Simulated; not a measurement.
# BaAs2Ni2, r2SCAN0: a self-consistent calculation at fixed positions

Program: an electronic-structure code (development build), plane waves with its own PAW datasets. The cell is a known structure type with other elements put in, at an estimated volume. It was generated, and needn't be a real material.

## Input

Lengths are in Å, energies in eV and positions fractional. Keys for the starting density, mixing and convergence are left out.

```yaml
crystal:
  lattice:
    - [0.0, 3.915837, 0.0]
    - [3.915837, 0.0, 0.0]
    - [1.957919, 1.957919, -6.435774]
  atoms:
    - { symbol: Ba, position: [0.0, 0.0, 0.0] }
    - { symbol: As, position: [0.3542, 0.3542, 0.2916] }
    - { symbol: As, position: [0.6458, 0.6458, 0.7084] }
    - { symbol: Ni, position: [0.75, 0.25, 0.5], spin: 2.0 }
    - { symbol: Ni, position: [0.25, 0.75, 0.5], spin: 2.0 }
kpoints:
  mp_grid: { grid: [5, 5, 3], shift: [0, 0, 0] }
magnetization:
  spin_polarized: true
scf:
  occupations: { method: gaussian, width: 0.0137 }
hamiltonian:
  pseudopotentials: { kind: paw }
  xc: r2scan0
basis:
  ecutwfc: 500
```

## Result

- Free energy: -27380.3650 eV per cell, -5476.0730 eV per atom (its zero depends on the PAW datasets)
- Energy extrapolated to zero smearing: -27380.3649 eV per cell
- Valence electrons: 76
- k-points at the start of the run: 24
- Spin: collinear
- Total spin moment of the cell: about 2.4 μB

Electrons near each atom are the smooth valence density's integral over a sphere (radii in Å: Ba 1.40, As 1.40, Ni 1.38). The spheres may overlap, only waves up to 11 Å⁻¹ are summed, and the values aren't ionic charges. The spin moments are the program's own, from other spheres that don't overlap.

| Atom | Electrons | Spin moment, μB |
|---|---|---|
| Ba 1 | 7.44 | 0.05 |
| As 2 | 14.36 | 0.08 |
| As 3 | 14.36 | 0.08 |
| Ni 4 | 17.79 | 1.01 |
| Ni 5 | 17.79 | 1.01 |

Long-wave Fourier components of the smooth valence density, as its integral over the cell times exp(-iG·r), in electrons:

| h k l | d, Å | Re | Im |
|---|---|---|---|
| 0 0 1 | 6.436 | -33.1 | 0.00 |
| 0 1 0 | 3.746 | -9.22 | -0.01 |
| 0 1 1 | 3.746 | -9.22 | -0.01 |
| 1 0 0 | 3.746 | -9.22 | 0.00 |
| 1 0 1 | 3.746 | -9.22 | 0.00 |
| 0 0 2 | 3.218 | 13.5 | 0.00 |
| 0 1 2 | 2.892 | 21.2 | 0.02 |
| 0 1 -1 | 2.892 | 21.2 | 0.02 |
| 1 0 2 | 2.892 | 21.2 | -0.01 |
| 1 0 -1 | 2.892 | 21.2 | -0.01 |
| 1 -1 0 | 2.769 | -4.15 | -0.05 |
| 1 1 1 | 2.769 | -4.18 | 0.02 |
| 1 1 0 | 2.543 | 22.8 | 0.00 |
| 1 1 2 | 2.543 | 22.8 | 0.00 |

This state isn't known to be the ground state.
